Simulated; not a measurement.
# Sr3Sb3Na3, a composed functional: a self-consistent calculation at fixed positions

Program: an electronic-structure code (development build), plane waves with its own PAW datasets. The cell is a known structure type with other elements put in, at an estimated volume. It was generated, and needn't be a real material.

## Input

Lengths are in Å, energies in eV and positions fractional. Keys for the starting density, mixing and convergence are left out.

```yaml
crystal:
  lattice:
    - [3.989001, 6.90915, 0.0]
    - [-3.989001, 6.90915, 0.0]
    - [0.0, 0.0, 4.672262]
  atoms:
    - { symbol: Sr, position: [0.58365, 0.41635, 0.5] }
    - { symbol: Sr, position: [0.41635, 0.0, 0.5] }
    - { symbol: Sr, position: [0.0, 0.58365, 0.5] }
    - { symbol: Sb, position: [0.0, 0.0, 0.5] }
    - { symbol: Sb, position: [0.33333, 0.33334, 0.0] }
    - { symbol: Sb, position: [0.66667, 0.66666, 0.0] }
    - { symbol: Na, position: [0.24098, 0.75902, 0.0] }
    - { symbol: Na, position: [0.75902, 0.0, 0.0] }
    - { symbol: Na, position: [0.0, 0.24098, 0.0] }
kpoints:
  mp_grid: { grid: [3, 3, 4], shift: [0.0, 0.0, 0.5] }
magnetization:
  spin_polarized: false
scf:
  occupations: { method: fermi_dirac, width: 0.0821 }
  lower_state_search: "off"
hamiltonian:
  pseudopotentials: { kind: paw }
  xc: { exchange: { slater: 0.81, rpw86: 0.19 }, correlation: lda }
basis:
  ecutwfc: 420
```

## Result

- Free energy: -34020.5221 eV per cell, -3780.0580 eV per atom (its zero depends on the PAW datasets)
- Energy extrapolated to zero smearing: -34020.5221 eV per cell
- Valence electrons: 102
- k-points at the start of the run: 6
- Spin: not polarised

Electrons near each atom are the smooth valence density's integral over a sphere (radii in Å: Sr 1.40, Sb 1.40, Na 1.40). The spheres may overlap, only waves up to 11 Å⁻¹ are summed, and the values aren't ionic charges.

| Atom | Electrons |
|---|---|
| Sr 1 | 8.05 |
| Sr 2 | 8.05 |
| Sr 3 | 8.05 |
| Sb 4 | 13.29 |
| Sb 5 | 13.29 |
| Sb 6 | 13.29 |
| Na 7 | 8.40 |
| Na 8 | 8.40 |
| Na 9 | 8.40 |

Long-wave Fourier components of the smooth valence density, as its integral over the cell times exp(-iG·r), in electrons:

| h k l | d, Å | Re | Im |
|---|---|---|---|
| 0 1 0 | 6.909 | 3.19 | 0.00 |
| 1 1 0 | 6.909 | 3.19 | 0.00 |
| 1 0 0 | 6.909 | 3.19 | 0.00 |
| 0 0 1 | 4.672 | 14.6 | 0.00 |
| 1 2 0 | 3.989 | 19.1 | 2.40 |
| 1 -1 0 | 3.989 | 19.1 | 2.40 |
| 2 1 0 | 3.989 | 19.1 | -2.40 |
| 0 1 1 | 3.870 | -9.16 | 0.00 |
| 0 1 -1 | 3.870 | -9.16 | 0.00 |
| 1 0 1 | 3.870 | -9.16 | 0.00 |
| 1 0 -1 | 3.870 | -9.16 | 0.00 |
| 1 1 1 | 3.870 | -9.16 | 0.00 |
| 1 1 -1 | 3.870 | -9.16 | 0.00 |
| 0 2 0 | 3.455 | 3.79 | 0.00 |

This state isn't known to be the ground state.
